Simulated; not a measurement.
# F2S2Er2Cd2Br4, PBE: a self-consistent calculation at fixed positions

Program: an electronic-structure code (development build), plane waves with its own PAW datasets. The cell is a stack of two films. It was generated, and needn't be a real material.

## Input

Lengths are in Å, energies in eV and positions fractional. Keys for the starting density, mixing and convergence are left out.

```yaml
crystal:
  lattice:
    - [7.336383, 0.004668, 0.027009]
    - [-0.002472, -3.857014, -0.000724]
    - [0.037196, 0.001882, 10.262854]
  atoms:
    - { symbol: F, position: [0.511452, 0.260097, 0.265682] }
    - { symbol: F, position: [0.516605, 0.797616, 0.073276] }
    - { symbol: S, position: [0.169136, 0.291742, 0.078272] }
    - { symbol: S, position: [0.873244, 0.742594, 0.25369] }
    - { symbol: Er, position: [0.744534, 0.283137, 0.083487] }
    - { symbol: Er, position: [0.305763, 0.795319, 0.263302] }
    - { symbol: Cd, position: [0.343192, 0.28052, 0.557096] }
    - { symbol: Cd, position: [0.082081, 0.813566, 0.861902] }
    - { symbol: Br, position: [0.123777, 0.796379, 0.544264] }
    - { symbol: Br, position: [0.850568, 0.260898, 0.847067] }
    - { symbol: Br, position: [0.59023, 0.780396, 0.548293] }
    - { symbol: Br, position: [0.341196, 0.275818, 0.836053] }
kpoints:
  mp_grid: { grid: [3, 5, 2], shift: [0.5, 0.0, 0.0] }
magnetization:
  spin_polarized: false
scf:
  occupations: { method: fermi_dirac }
  lower_state_search: "off"
hamiltonian:
  pseudopotentials: { kind: paw }
  xc: pbe
basis:
  ecutwfc: 420
```

## Result

- Free energy: -55245.1223 eV per cell, -4603.7602 eV per atom (its zero depends on the PAW datasets)
- Energy extrapolated to zero smearing: -55244.5068 eV per cell
- Valence electrons: 138
- k-points at the start of the run: 16
- Spin: not polarised

Electrons near each atom are the smooth valence density's integral over a sphere (radii in Å: F 0.96, S 1.32, Er 1.40, Cd 1.40, Br 1.40). The spheres may overlap, only waves up to 11 Å⁻¹ are summed, and the values aren't ionic charges.

| Atom | Electrons |
|---|---|
| F 1 | 6.68 |
| F 2 | 6.67 |
| S 3 | 5.21 |
| S 4 | 5.16 |
| Er 5 | 19.96 |
| Er 6 | 19.85 |
| Cd 7 | 18.81 |
| Cd 8 | 18.70 |
| Br 9 | 6.19 |
| Br 10 | 6.29 |
| Br 11 | 6.09 |
| Br 12 | 6.11 |

Long-wave Fourier components of the smooth valence density, as its integral over the cell times exp(-iG·r), in electrons:

| h k l | d, Å | Re | Im |
|---|---|---|---|
| 0 0 1 | 10.263 | 15.8 | -13.8 |
| 1 0 0 | 7.336 | -9.49 | -23.9 |
| 1 0 1 | 5.989 | 23.4 | 43.7 |
| 1 0 -1 | 5.948 | 10.5 | 4.09 |
| 0 0 2 | 5.131 | 0.92 | -11.3 |
| 1 0 2 | 4.219 | 10.6 | 32.9 |
| 1 0 -2 | 4.191 | -16.5 | -11.3 |
| 0 1 0 | 3.857 | 5.62 | -1.51 |
| 2 0 0 | 3.668 | -17.8 | 8.63 |
| 0 1 -1 | 3.611 | -3.09 | -1.39 |
| 0 1 1 | 3.610 | 6.66 | -0.26 |
| 2 0 1 | 3.462 | 9.15 | -1.37 |
| 2 0 -1 | 3.446 | -13.6 | -30.2 |
| 0 0 3 | 3.421 | -23.7 | 26.0 |

This state isn't known to be the ground state.
